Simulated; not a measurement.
# Y2Se6Ag2Ba2, PBE: a self-consistent calculation at fixed positions

Program: an electronic-structure code (development build), plane waves with its own PAW datasets. The cell is strained, with displaced atoms. It was generated, and needn't be a real material.

## Input

Lengths are in Å, energies in eV and positions fractional. Keys for the starting density, mixing and convergence are left out.

```yaml
crystal:
  lattice:
    - [4.155256, 0.02553, -0.025012]
    - [2.035379, -6.98227, 0.016463]
    - [0.062757, 0.043922, -10.62781]
  atoms:
    - { symbol: "Y", position: [0.964647, 0.022432, 0.987042] }
    - { symbol: "Y", position: [0.003377, 0.011546, 0.488416] }
    - { symbol: Se, position: [0.638144, 0.694239, 0.960212] }
    - { symbol: Se, position: [0.302054, 0.251038, 0.457508] }
    - { symbol: Se, position: [0.357975, 0.269815, 0.037807] }
    - { symbol: Se, position: [0.633357, 0.720633, 0.531978] }
    - { symbol: Ag, position: [0.571489, 0.938623, 0.7452] }
    - { symbol: Ag, position: [0.513519, 0.041768, 0.223061] }
    - { symbol: Se, position: [0.052053, 0.841391, 0.246409] }
    - { symbol: Se, position: [0.926848, 0.163342, 0.747733] }
    - { symbol: Ba, position: [0.226295, 0.507233, 0.7341] }
    - { symbol: Ba, position: [0.720263, 0.494541, 0.257436] }
kpoints:
  mp_grid: { grid: [5, 3, 2], shift: [0.5, 0.5, 0.0] }
magnetization:
  spin_polarized: false
scf:
  occupations: { method: fermi_dirac }
  lower_state_search: "off"
hamiltonian:
  pseudopotentials: { kind: paw }
  xc: pbe
basis:
  ecutwfc: 420
```

## Result

- Free energy: -67609.0385 eV per cell, -5634.0865 eV per atom (its zero depends on the PAW datasets)
- Energy extrapolated to zero smearing: -67609.0384 eV per cell
- Valence electrons: 176
- k-points at the start of the run: 16
- Spin: not polarised

Electrons near each atom are the smooth valence density's integral over a sphere (radii in Å: Y 1.40, Se 1.40, Ag 1.40, Ba 1.40). The spheres may overlap, only waves up to 11 Å⁻¹ are summed, and the values aren't ionic charges.

| Atom | Electrons |
|---|---|
| Y 1 | 8.86 |
| Y 2 | 8.97 |
| Se 3 | 14.98 |
| Se 4 | 15.23 |
| Se 5 | 15.17 |
| Se 6 | 15.09 |
| Ag 7 | 18.11 |
| Ag 8 | 18.26 |
| Se 9 | 15.29 |
| Se 10 | 15.24 |
| Ba 11 | 7.35 |
| Ba 12 | 7.35 |

Long-wave Fourier components of the smooth valence density, as its integral over the cell times exp(-iG·r), in electrons:

| h k l | d, Å | Re | Im |
|---|---|---|---|
| 0 0 1 | 10.627 | 1.30 | -0.47 |
| 0 1 0 | 6.995 | 41.6 | -1.00 |
| 0 1 -1 | 5.865 | -0.38 | 0.22 |
| 0 1 1 | 5.821 | -0.68 | -3.86 |
| 0 0 2 | 5.314 | -6.99 | -3.66 |
| 0 1 -2 | 4.248 | -23.9 | 0.49 |
| 0 1 2 | 4.215 | -25.2 | -7.49 |
| 1 0 0 | 3.996 | -20.3 | 7.82 |
| 1 1 0 | 3.970 | -28.9 | -0.78 |
| 1 0 1 | 3.757 | -20.4 | 5.25 |
| 1 1 1 | 3.730 | 19.2 | 6.26 |
| 1 0 -1 | 3.724 | 9.37 | 2.40 |
| 1 1 -1 | 3.708 | -14.0 | 5.60 |
| 0 0 3 | 3.542 | -4.39 | -2.96 |

This state isn't known to be the ground state.
